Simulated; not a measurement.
# Eu8Rh2, r2SCAN: a self-consistent calculation at fixed positions

Program: an electronic-structure code (development build), plane waves with its own PAW datasets. The cell is a known structure type with other elements put in, at an estimated volume. It was generated, and needn't be a real material.

## Input

Lengths are in Å, energies in eV and positions fractional. Keys for the starting density, mixing and convergence are left out.

```yaml
crystal:
  lattice:
    - [-4.651715, 4.651715, 4.275627]
    - [4.651715, -4.651715, 4.275627]
    - [4.651715, 4.651715, -4.275627]
  atoms:
    - { symbol: Eu, position: [0.2351, 0.9308, 0.3043] }
    - { symbol: Eu, position: [0.6808, 0.8765, 0.1957] }
    - { symbol: Eu, position: [0.6265, 0.9308, 0.6957] }
    - { symbol: Eu, position: [0.6808, 0.4851, 0.8043] }
    - { symbol: Eu, position: [0.5149, 0.3192, 0.1957] }
    - { symbol: Eu, position: [0.0692, 0.7649, 0.6957] }
    - { symbol: Eu, position: [0.1235, 0.3192, 0.8043] }
    - { symbol: Eu, position: [0.0692, 0.3735, 0.3043] }
    - { symbol: Rh, position: [0.0, 0.0, 0.0] }
    - { symbol: Rh, position: [0.75, 0.25, 0.5] }
kpoints:
  mp_grid: { grid: [3, 3, 3], shift: [0.0, 0.0, 0.0] }
magnetization:
  spin_polarized: false
scf:
  occupations: { method: fermi_dirac }
  lower_state_search: standard
hamiltonian:
  pseudopotentials: { kind: paw }
  xc: r2scan
basis:
  ecutwfc: 500
```

## Result

- Free energy: -83014.5491 eV per cell, -8301.4549 eV per atom (its zero depends on the PAW datasets)
- Energy extrapolated to zero smearing: -83013.9814 eV per cell
- Valence electrons: 170
- k-points at the start of the run: 14 (the crystal's symmetry wasn't imposed)
- Spin: not polarised

Electrons near each atom are the smooth valence density's integral over a sphere (radii in Å: Eu 1.40, Rh 1.40). The spheres may overlap, only waves up to 11 Å⁻¹ are summed, and the values aren't ionic charges.

| Atom | Electrons |
|---|---|
| Eu 1 | 14.68 |
| Eu 2 | 14.68 |
| Eu 3 | 14.68 |
| Eu 4 | 14.68 |
| Eu 5 | 14.68 |
| Eu 6 | 14.68 |
| Eu 7 | 14.68 |
| Eu 8 | 14.68 |
| Rh 9 | 16.26 |
| Rh 10 | 16.26 |

Long-wave Fourier components of the smooth valence density, as its integral over the cell times exp(-iG·r), in electrons:

| h k l | d, Å | Re | Im |
|---|---|---|---|
| 0 1 0 | 6.296 | 16.5 | -16.5 |
| 0 1 -1 | 6.296 | 16.5 | 16.5 |
| 1 0 0 | 6.296 | 16.5 | 16.5 |
| 1 0 -1 | 6.296 | 16.5 | -16.5 |
| 1 -1 1 | 4.652 | 39.7 | 0.00 |
| 1 -1 -1 | 4.652 | 39.7 | 0.00 |
| 0 1 1 | 3.741 | -6.00 | -6.00 |
| 0 1 -2 | 3.741 | -6.00 | 6.00 |
| 1 0 1 | 3.741 | -6.00 | 6.00 |
| 1 0 -2 | 3.741 | -6.00 | -6.00 |
| 1 -2 0 | 3.741 | -5.99 | 5.99 |
| 1 -2 1 | 3.741 | -5.99 | -5.99 |
| 2 -1 0 | 3.741 | -5.99 | 5.99 |
| 2 -1 -1 | 3.741 | -5.99 | -5.99 |

This state isn't known to be the ground state.
